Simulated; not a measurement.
# P2K2Mn2, r2SCANh: a self-consistent calculation at fixed positions

Program: an electronic-structure code (development build), plane waves with its own PAW datasets. The cell is a known structure type with other elements put in, at an estimated volume. It was generated, and needn't be a real material.

## Input

Lengths are in Å, energies in eV and positions fractional. Keys for the starting density, mixing and convergence are left out.

```yaml
crystal:
  lattice:
    - [4.054832, 0.0, 0.0]
    - [0.0, 4.054832, 0.0]
    - [0.0, 0.0, 8.277353]
  atoms:
    - { symbol: P, position: [0.0, 0.5, 0.15] }
    - { symbol: P, position: [0.5, 0.0, 0.85] }
    - { symbol: K, position: [0.0, 0.5, 0.655] }
    - { symbol: K, position: [0.5, 0.0, 0.345] }
    - { symbol: Mn, position: [0.0, 0.0, 0.0], spin: 3.15 }
    - { symbol: Mn, position: [0.5, 0.5, 0.0], spin: 3.15 }
  symmetry: { detect: false, time_reversal: true }
kpoints:
  mp_grid: { grid: [3, 3, 1], shift: [0, 0, 0] }
magnetization:
  spin_polarized: true
scf:
  occupations: { method: cold, width: 0.091 }
hamiltonian:
  pseudopotentials: { kind: paw }
  xc: r2scanh
basis:
  ecutwfc: 500
```

## Result

The hybrid ran on the mesh above. Its free energy and density were then corrected to a 5×5×2 mesh, by adding the change that an r2SCAN run showed between the two meshes.

- Free energy: -12413.7168 eV per cell, -2068.9528 eV per atom (its zero depends on the PAW datasets)
- Valence electrons: 58
- k-points at the start of the run: 5
- Spin: collinear
- Total spin moment of the cell: about 0.0 μB

Electrons near each atom are the smooth valence density's integral over a sphere (radii in Å: P 1.39, K 1.40, Mn 1.40). The spheres may overlap, only waves up to 11 Å⁻¹ are summed, and the values aren't ionic charges. The spin moments are the program's own, from other spheres that don't overlap.

| Atom | Electrons | Spin moment, μB |
|---|---|---|
| P 1 | 4.84 | 0.00 |
| P 2 | 4.84 | 0.00 |
| K 3 | 7.87 | 0.00 |
| K 4 | 7.87 | 0.00 |
| Mn 5 | 14.53 | -3.76 |
| Mn 6 | 14.53 | 3.76 |

Long-wave Fourier components of the smooth valence density, as its integral over the cell times exp(-iG·r), in electrons:

| h k l | d, Å | Re | Im |
|---|---|---|---|
| 0 0 1 | 8.277 | 24.6 | 0.00 |
| 0 0 2 | 4.139 | 17.3 | 0.00 |
| 0 1 1 | 3.641 | 0.00 | -5.35 |
| 0 1 -1 | 3.641 | 0.00 | 5.35 |
| 1 0 1 | 3.641 | 0.00 | 5.35 |
| 1 0 -1 | 3.641 | 0.00 | -5.35 |
| 0 1 2 | 2.896 | 0.00 | 12.2 |
| 0 1 -2 | 2.896 | 0.00 | -12.2 |
| 1 0 2 | 2.896 | 0.00 | -12.2 |
| 1 0 -2 | 2.896 | 0.00 | 12.2 |
| 1 1 0 | 2.867 | 7.05 | 0.00 |
| 1 -1 0 | 2.867 | 7.05 | 0.00 |
| 0 0 3 | 2.759 | 26.2 | 0.00 |
| 1 1 1 | 2.709 | 22.9 | 0.00 |

This state isn't known to be the ground state.
